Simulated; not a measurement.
# Sn4H16, PBE: a self-consistent calculation at fixed positions

Program: an electronic-structure code (development build), plane waves with its own PAW datasets. The cell is a crystal's, with a point defect. It was generated, and needn't be a real material.

## Input

Lengths are in Å, energies in eV and positions fractional. Keys for the starting density, mixing and convergence are left out.

```yaml
crystal:
  lattice:
    - [4.133037, 6.984947, -0.094343]
    - [4.399268, -2.501499, 0.033697]
    - [-0.08593, -2.259603, -7.709558]
  atoms:
    - { symbol: Sn, position: [0.823541, 0.919656, 0.734899] }
    - { symbol: Sn, position: [0.344134, 0.40696, 0.751045] }
    - { symbol: H, position: [0.673775, 0.582443, 0.272865] }
    - { symbol: Sn, position: [0.179202, 0.070517, 0.253195] }
    - { symbol: H, position: [0.877526, 0.580245, 0.811894] }
    - { symbol: H, position: [0.381357, 0.043826, 0.812415] }
    - { symbol: H, position: [0.010724, 0.048363, 0.683394] }
    - { symbol: H, position: [0.504815, 0.540094, 0.688074] }
    - { symbol: H, position: [0.626676, 0.941655, 0.21193] }
    - { symbol: H, position: [0.127289, 0.434813, 0.198301] }
    - { symbol: H, position: [0.507422, 0.474066, 0.300996] }
    - { symbol: Sn, position: [0.988075, 0.953317, 0.309102] }
    - { symbol: H, position: [0.670604, 0.993413, 0.564663] }
    - { symbol: H, position: [0.156439, 0.488009, 0.568212] }
    - { symbol: H, position: [0.307183, 0.555501, 0.926244] }
    - { symbol: H, position: [0.800582, 0.059294, 0.929162] }
    - { symbol: H, position: [0.843728, 0.497808, 0.425854] }
    - { symbol: H, position: [0.343516, 0.014353, 0.432733] }
    - { symbol: H, position: [0.20277, 0.946922, 0.08147] }
    - { symbol: H, position: [0.708793, 0.44642, 0.077028] }
kpoints:
  mp_grid: { grid: [3, 4, 3], shift: [0.0, 0.0, 0.0] }
magnetization:
  spin_polarized: false
scf:
  occupations: { method: fermi_dirac }
  lower_state_search: "off"
hamiltonian:
  pseudopotentials: { kind: paw }
  xc: pbe
basis:
  ecutwfc: 420
```

## Result

- Free energy: -24323.0810 eV per cell, -1216.1540 eV per atom (its zero depends on the PAW datasets)
- Energy extrapolated to zero smearing: -24323.0036 eV per cell
- Valence electrons: 72
- k-points at the start of the run: 19
- Spin: not polarised

Electrons near each atom are the smooth valence density's integral over a sphere (radii in Å: Sn 1.40, H 0.66). The spheres may overlap, only waves up to 11 Å⁻¹ are summed, and the values aren't ionic charges.

| Atom | Electrons |
|---|---|
| Sn 1 | 12.52 |
| Sn 2 | 12.48 |
| H 3 | 0.42 |
| Sn 4 | 13.94 |
| H 5 | 0.63 |
| H 6 | 0.60 |
| H 7 | 0.63 |
| H 8 | 0.69 |
| H 9 | 0.45 |
| H 10 | 0.59 |
| H 11 | 0.48 |
| Sn 12 | 13.36 |
| H 13 | 0.69 |
| H 14 | 0.61 |
| H 15 | 0.63 |
| H 16 | 0.60 |
| H 17 | 0.48 |
| H 18 | 0.63 |
| H 19 | 0.67 |
| H 20 | 0.47 |

Long-wave Fourier components of the smooth valence density, as its integral over the cell times exp(-iG·r), in electrons:

| h k l | d, Å | Re | Im |
|---|---|---|---|
| 1 0 0 | 7.878 | 15.2 | -8.52 |
| 0 0 1 | 7.739 | -5.90 | 0.55 |
| 1 0 -1 | 6.334 | 5.00 | 15.0 |
| 0 1 0 | 5.016 | 19.4 | -2.10 |
| 1 0 1 | 4.957 | -13.3 | -16.2 |
| 0 1 1 | 4.487 | -5.34 | -18.5 |
| 1 1 0 | 4.327 | 8.74 | 12.9 |
| 1 -1 0 | 4.142 | 35.5 | 1.03 |
| 1 -1 -1 | 4.071 | 14.2 | -0.64 |
| 0 1 -1 | 3.978 | -3.36 | 14.7 |
| 2 0 0 | 3.939 | -8.13 | 10.2 |
| 2 0 -1 | 3.911 | 21.7 | 10.6 |
| 0 0 2 | 3.870 | -37.3 | 5.12 |
| 1 0 -2 | 3.860 | -10.5 | 2.16 |

This state isn't known to be the ground state.
